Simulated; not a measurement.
# Al2S8P2Se, PBEsol: a self-consistent calculation at fixed positions

Program: an electronic-structure code (development build), plane waves with its own PAW datasets. The cell is a crystal's, with a point defect. It was generated, and needn't be a real material.

## Input

Lengths are in Å, energies in eV and positions fractional. Keys for the starting density, mixing and convergence are left out.

```yaml
crystal:
  lattice:
    - [5.706861, 0.021006, -0.092612]
    - [0.02123, 5.764545, -0.073409]
    - [-0.149401, -0.11717, 9.122824]
  atoms:
    - { symbol: Al, position: [0.50523, 0.975694, 0.516706] }
    - { symbol: S, position: [0.21848, 0.271722, 0.130692] }
    - { symbol: S, position: [0.803022, 0.763065, 0.140384] }
    - { symbol: S, position: [0.197019, 0.69809, 0.881456] }
    - { symbol: S, position: [0.799928, 0.177423, 0.875797] }
    - { symbol: Al, position: [0.998015, 0.017833, 0.015821] }
    - { symbol: S, position: [0.756858, 0.813307, 0.652594] }
    - { symbol: S, position: [0.271757, 0.183554, 0.64299] }
    - { symbol: S, position: [0.782591, 0.195659, 0.359286] }
    - { symbol: S, position: [0.278968, 0.852788, 0.371599] }
    - { symbol: P, position: [0.99473, 0.487229, 0.009912] }
    - { symbol: P, position: [0.00751, 0.010258, 0.489177] }
    - { symbol: Se, position: [0.950341, 0.465016, 0.523637] }
kpoints:
  mp_grid: { grid: [3, 3, 2], shift: [0.0, 0.0, 0.0] }
magnetization:
  spin_polarized: false
scf:
  occupations: { method: fermi_dirac }
  lower_state_search: "off"
hamiltonian:
  pseudopotentials: { kind: paw }
  xc: pbesol
basis:
  ecutwfc: 420
```

## Result

- Free energy: -15032.6377 eV per cell, -1156.3567 eV per atom (its zero depends on the PAW datasets)
- Energy extrapolated to zero smearing: -15032.5753 eV per cell
- Valence electrons: 80
- k-points at the start of the run: 10
- Spin: not polarised

Electrons near each atom are the smooth valence density's integral over a sphere (radii in Å: Al 1.40, S 1.32, P 1.39, Se 1.40). The spheres may overlap, only waves up to 11 Å⁻¹ are summed, and the values aren't ionic charges.

| Atom | Electrons |
|---|---|
| Al 1 | 3.24 |
| S 2 | 5.48 |
| S 3 | 5.32 |
| S 4 | 5.35 |
| S 5 | 5.43 |
| Al 6 | 3.10 |
| S 7 | 5.35 |
| S 8 | 5.38 |
| S 9 | 5.46 |
| S 10 | 5.62 |
| P 11 | 4.94 |
| P 12 | 5.10 |
| Se 13 | 14.92 |

Long-wave Fourier components of the smooth valence density, as its integral over the cell times exp(-iG·r), in electrons:

| h k l | d, Å | Re | Im |
|---|---|---|---|
| 0 0 1 | 9.117 | -13.6 | 1.65 |
| 0 1 0 | 5.763 | -1.58 | -3.83 |
| 1 0 0 | 5.705 | 25.8 | 4.11 |
| 0 1 -1 | 4.928 | 2.10 | 4.48 |
| 1 0 -1 | 4.908 | -5.09 | -4.60 |
| 0 1 1 | 4.816 | 1.89 | 1.23 |
| 1 0 1 | 4.767 | -6.75 | -2.74 |
| 0 0 2 | 4.559 | 17.5 | -4.03 |
| 1 1 0 | 4.068 | -12.2 | -4.88 |
| 1 -1 0 | 4.041 | -11.6 | 1.91 |
| 1 1 -1 | 3.773 | 9.78 | 12.1 |
| 1 -1 -1 | 3.701 | 10.2 | 5.29 |
| 1 -1 1 | 3.687 | 8.87 | 1.90 |
| 1 1 1 | 3.659 | 5.91 | 8.20 |

This state isn't known to be the ground state.
